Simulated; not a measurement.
# Pd6Sb2, r2SCAN with spin-orbit coupling: a self-consistent calculation at fixed positions

Program: an electronic-structure code (development build), plane waves with its own PAW datasets. The cell is a known structure type with other elements put in, then strained and with its atoms displaced. It was generated, and needn't be a real material.

## Input

Lengths are in Å, energies in eV and positions fractional. Keys for the starting density, mixing and convergence are left out.

```yaml
crystal:
  lattice:
    - [5.772277, -0.013986, -0.028107]
    - [-0.011516, 4.749863, 0.009537]
    - [-0.024737, 0.010193, 5.056235]
  atoms:
    - { symbol: Pd, position: [0.985174, 0.466057, 0.28786] }
    - { symbol: Pd, position: [0.541617, 0.021394, 0.583081] }
    - { symbol: Pd, position: [0.188938, 0.033167, 0.098569] }
    - { symbol: Pd, position: [0.670967, 0.952936, 0.094132] }
    - { symbol: Pd, position: [0.735608, 0.450707, 0.861014] }
    - { symbol: Pd, position: [0.307948, 0.472796, 0.89944] }
    - { symbol: Sb, position: [0.979053, 0.004585, 0.724185] }
    - { symbol: Sb, position: [0.544087, 0.485245, 0.33146] }
kpoints:
  mp_grid: { grid: [3, 4, 4], shift: [0.5, 0.5, 0.5] }
magnetization:
  noncollinear: true
  spin_orbit: true
scf:
  occupations: { method: fermi_dirac }
hamiltonian:
  pseudopotentials: { kind: paw_fr }
  xc: r2scan
basis:
  ecutwfc: 500
```

## Result

- Free energy: -54847.2285 eV per cell, -6855.9036 eV per atom (its zero depends on the PAW datasets)
- Energy extrapolated to zero smearing: -54847.1585 eV per cell
- Valence electrons: 138
- k-points at the start of the run: 24
- Spin: spinor wavefunctions, with every site's spin moment under 0.01 μB

Electrons near each atom are the smooth valence density's integral over a sphere (radii in Å: Pd 1.40, Sb 1.40). The spheres may overlap, only waves up to 11 Å⁻¹ are summed, and the values aren't ionic charges.

| Atom | Electrons |
|---|---|
| Pd 1 | 17.36 |
| Pd 2 | 17.47 |
| Pd 3 | 17.65 |
| Pd 4 | 17.54 |
| Pd 5 | 17.60 |
| Pd 6 | 17.49 |
| Sb 7 | 13.39 |
| Sb 8 | 13.33 |

Long-wave Fourier components of the smooth valence density, as its integral over the cell times exp(-iG·r), in electrons:

| h k l | d, Å | Re | Im |
|---|---|---|---|
| 1 0 0 | 5.772 | -7.85 | 10.9 |
| 0 0 1 | 5.056 | 22.7 | -2.52 |
| 0 1 0 | 4.750 | 0.23 | -12.5 |
| 1 0 -1 | 3.822 | 8.42 | -3.04 |
| 1 0 1 | 3.785 | 2.65 | -10.8 |
| 1 -1 0 | 3.676 | 1.84 | 1.70 |
| 1 1 0 | 3.659 | -4.21 | -2.64 |
| 0 1 1 | 3.469 | 0.04 | 5.10 |
| 0 1 -1 | 3.455 | -5.11 | -6.51 |
| 1 -1 -1 | 2.987 | 13.8 | -3.87 |
| 1 1 -1 | 2.969 | 14.3 | -17.4 |
| 1 -1 1 | 2.960 | 13.9 | 8.03 |
| 1 1 1 | 2.960 | -2.80 | 12.0 |
| 2 0 0 | 2.886 | 2.60 | -17.7 |

This state isn't known to be the ground state.
